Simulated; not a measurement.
# Zr2Ge2S2, r2SCAN: a self-consistent calculation at fixed positions

Program: an electronic-structure code (development build), plane waves with its own PAW datasets. The cell is a crystal's, with a point defect. It was generated, and needn't be a real material.

## Input

Lengths are in Å, energies in eV and positions fractional. Keys for the starting density, mixing and convergence are left out.

```yaml
crystal:
  lattice:
    - [3.550681, 0.039058, 0.045335]
    - [0.039058, 3.798195, 0.022975]
    - [0.100466, 0.050915, 8.044008]
  atoms:
    - { symbol: Zr, position: [0.066287, 0.018666, 0.987665] }
    - { symbol: Ge, position: [0.501787, 0.470199, 0.976461] }
    - { symbol: Zr, position: [0.966071, 0.559658, 0.289039] }
    - { symbol: Ge, position: [0.499868, 0.97779, 0.717317] }
    - { symbol: S, position: [0.950527, 0.534933, 0.641955] }
    - { symbol: S, position: [0.528453, 0.93189, 0.373451] }
kpoints:
  mp_grid: { grid: [5, 5, 3], shift: [0.0, 0.5, 0.0] }
magnetization:
  spin_polarized: false
scf:
  occupations: { method: fermi_dirac, width: 0.029 }
  lower_state_search: "off"
hamiltonian:
  pseudopotentials: { kind: paw }
  xc: r2scan
basis:
  ecutwfc: 500
```

## Result

- Free energy: -18808.6444 eV per cell, -3134.7741 eV per atom (its zero depends on the PAW datasets)
- Energy extrapolated to zero smearing: -18808.6405 eV per cell
- Valence electrons: 64
- k-points at the start of the run: 38
- Spin: not polarised

Electrons near each atom are the smooth valence density's integral over a sphere (radii in Å: Zr 1.40, Ge 1.40, S 1.32). The spheres may overlap, only waves up to 11 Å⁻¹ are summed, and the values aren't ionic charges.

| Atom | Electrons |
|---|---|
| Zr 1 | 10.42 |
| Ge 2 | 13.51 |
| Zr 3 | 10.26 |
| Ge 4 | 12.94 |
| S 5 | 5.34 |
| S 6 | 5.63 |

Long-wave Fourier components of the smooth valence density, as the integral over the cell of the density times exp(-iG·r), in electrons:

| h k l | d, Å | Re | Im |
|---|---|---|---|
| 0 0 1 | 8.042 | 11.3 | 5.59 |
| 0 0 2 | 4.021 | 0.67 | 3.72 |
| 0 1 0 | 3.797 | 0.30 | 3.65 |
| 1 0 0 | 3.549 | -7.92 | 0.29 |
| 0 1 1 | 3.450 | -2.12 | 5.54 |
| 0 1 -1 | 3.418 | -5.91 | -15.6 |
| 1 0 1 | 3.277 | -2.06 | -16.7 |
| 1 0 -1 | 3.217 | -4.69 | 8.87 |
| 0 1 2 | 2.777 | -7.40 | -8.86 |
| 0 1 -2 | 2.744 | -6.72 | -1.79 |
| 1 0 2 | 2.695 | -0.56 | -3.20 |
| 0 0 3 | 2.680 | 25.3 | 1.06 |
| 1 0 -2 | 2.628 | -0.67 | -2.90 |
| 1 1 0 | 2.621 | -4.73 | -2.07 |

This state isn't known to be the ground state.
